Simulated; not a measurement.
# KO10Cs2Nb3, r2SCAN: a self-consistent calculation at fixed positions

Program: an electronic-structure code (development build), plane waves with its own PAW datasets. The cell is a known structure type with other elements put in, at an estimated volume. It was generated, and needn't be a real material.

## Input

Lengths are in Å, energies in eV and positions fractional. Keys for the starting density, mixing and convergence are left out.

```yaml
crystal:
  lattice:
    - [3.980209, 0.0, 0.0]
    - [0.0, 3.980209, 0.0]
    - [0.0, 0.0, 15.593338]
  atoms:
    - { symbol: K, position: [0.5, 0.5, 0.5] }
    - { symbol: O, position: [0.0, 0.0, 0.402] }
    - { symbol: O, position: [0.0, 0.0, 0.598] }
    - { symbol: O, position: [0.0, 0.5, 0.268] }
    - { symbol: O, position: [0.5, 0.0, 0.268] }
    - { symbol: O, position: [0.0, 0.5, 0.732] }
    - { symbol: O, position: [0.5, 0.0, 0.732] }
    - { symbol: Cs, position: [0.5, 0.5, 0.1437] }
    - { symbol: Cs, position: [0.5, 0.5, 0.8563] }
    - { symbol: Nb, position: [0.0, 0.0, 0.2908] }
    - { symbol: Nb, position: [0.0, 0.0, 0.7092] }
    - { symbol: O, position: [0.0, 0.0, 0.122] }
    - { symbol: O, position: [0.0, 0.0, 0.878] }
    - { symbol: O, position: [0.0, 0.5, 0.0] }
    - { symbol: O, position: [0.5, 0.0, 0.0] }
    - { symbol: Nb, position: [0.0, 0.0, 0.0] }
kpoints:
  mp_grid: { grid: [5, 5, 2], shift: [0.0, 0.0, 0.0] }
magnetization:
  spin_polarized: false
scf:
  occupations: { method: gaussian, width: 0.0979 }
  lower_state_search: "off"
hamiltonian:
  pseudopotentials: { kind: paw }
  xc: r2scan
basis:
  ecutwfc: 500
```

## Result

- Free energy: -32300.8394 eV per cell, -2018.8025 eV per atom (its zero depends on the PAW datasets)
- Energy extrapolated to zero smearing: -32300.8062 eV per cell
- Valence electrons: 126
- k-points at the start of the run: 12
- Spin: not polarised

Electrons near each atom are the smooth valence density's integral over a sphere (radii in Å: K 1.40, O 0.95, Cs 1.40, Nb 1.40). The spheres may overlap, only waves up to 11 Å⁻¹ are summed, and the values aren't ionic charges.

| Atom | Electrons |
|---|---|
| K 1 | 7.77 |
| O 2 | 5.77 |
| O 3 | 5.77 |
| O 4 | 5.73 |
| O 5 | 5.73 |
| O 6 | 5.73 |
| O 7 | 5.73 |
| Cs 8 | 6.81 |
| Cs 9 | 6.81 |
| Nb 10 | 12.13 |
| Nb 11 | 12.13 |
| O 12 | 5.66 |
| O 13 | 5.66 |
| O 14 | 5.76 |
| O 15 | 5.76 |
| Nb 16 | 12.24 |

Long-wave Fourier components of the smooth valence density, as its integral over the cell times exp(-iG·r), in electrons:

| h k l | d, Å | Re | Im |
|---|---|---|---|
| 0 0 1 | 15.593 | 16.2 | 0.00 |
| 0 0 2 | 7.797 | -10.7 | 0.00 |
| 0 0 3 | 5.198 | 19.7 | 0.00 |
| 0 1 0 | 3.980 | 30.4 | 0.00 |
| 1 0 0 | 3.980 | 30.4 | 0.00 |
| 0 0 4 | 3.898 | 25.2 | 0.00 |
| 0 1 1 | 3.857 | 3.38 | 0.00 |
| 0 1 -1 | 3.857 | 3.38 | 0.00 |
| 1 0 1 | 3.857 | 3.38 | 0.00 |
| 1 0 -1 | 3.857 | 3.38 | 0.00 |
| 0 1 2 | 3.545 | -5.83 | 0.00 |
| 0 1 -2 | 3.545 | -5.83 | 0.00 |
| 1 0 2 | 3.545 | -5.83 | 0.00 |
| 1 0 -2 | 3.545 | -5.83 | 0.00 |

This state isn't known to be the ground state.
